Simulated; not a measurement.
# HfSe2Cu2, a composed functional: a self-consistent calculation at fixed positions

Program: an electronic-structure code (development build), plane waves with its own PAW datasets. The cell is a known structure type with other elements put in, at an estimated volume. It was generated, and needn't be a real material.

## Input

Lengths are in Å, energies in eV and positions fractional. Keys for the starting density, mixing and convergence are left out.

```yaml
crystal:
  lattice:
    - [0.0, 3.852194, 0.0]
    - [3.852194, 0.0, 0.0]
    - [1.926097, 1.926097, -6.286275]
  atoms:
    - { symbol: Hf, position: [0.0, 0.0, 0.0] }
    - { symbol: Se, position: [0.3614, 0.3614, 0.2772] }
    - { symbol: Se, position: [0.6386, 0.6386, 0.7228] }
    - { symbol: Cu, position: [0.75, 0.25, 0.5] }
    - { symbol: Cu, position: [0.25, 0.75, 0.5] }
kpoints:
  mp_grid: { grid: [3, 3, 2], shift: [0, 0, 0] }
magnetization:
  spin_polarized: false
scf:
  occupations: { method: fermi_dirac }
hamiltonian:
  pseudopotentials: { kind: paw }
  xc: { exchange: pbesol, correlation: pbesol, exx: { coeff: 0.367 } }
basis:
  ecutwfc: 420
```

## Result

The hybrid ran on the mesh above. Its free energy and density were then corrected to a 5×5×3 mesh, by adding the change that a PBEsol run showed between the two meshes.

- Free energy: -39741.4819 eV per cell, -7948.2964 eV per atom (its zero depends on the PAW datasets)
- Valence electrons: 96
- k-points at the start of the run: 8
- Spin: not polarised

Electrons near each atom are the smooth valence density's integral over a sphere (radii in Å: Hf 1.40, Se 1.40, Cu 1.40). The spheres may overlap, only waves up to 11 Å⁻¹ are summed, and the values aren't ionic charges.

| Atom | Electrons |
|---|---|
| Hf 1 | 23.51 |
| Se 2 | 15.21 |
| Se 3 | 15.21 |
| Cu 4 | 18.88 |
| Cu 5 | 18.88 |

Long-wave Fourier components of the smooth valence density, as its integral over the cell times exp(-iG·r), in electrons:

| h k l | d, Å | Re | Im |
|---|---|---|---|
| 0 0 1 | 6.286 | -17.2 | 0.00 |
| 0 1 0 | 3.683 | 3.57 | 0.00 |
| 0 1 1 | 3.683 | 3.57 | 0.00 |
| 1 0 0 | 3.683 | 3.57 | 0.00 |
| 1 0 1 | 3.683 | 3.57 | 0.00 |
| 0 0 2 | 3.143 | 26.5 | 0.00 |
| 0 1 2 | 2.836 | 34.6 | 0.00 |
| 0 1 -1 | 2.836 | 34.6 | 0.00 |
| 1 0 2 | 2.836 | 34.6 | 0.00 |
| 1 0 -1 | 2.836 | 34.6 | 0.00 |
| 1 1 1 | 2.724 | 8.48 | 0.00 |
| 1 -1 0 | 2.724 | 8.48 | 0.00 |
| 1 1 0 | 2.499 | 38.5 | 0.00 |
| 1 -1 1 | 2.499 | 38.5 | 0.00 |

This state isn't known to be the ground state.
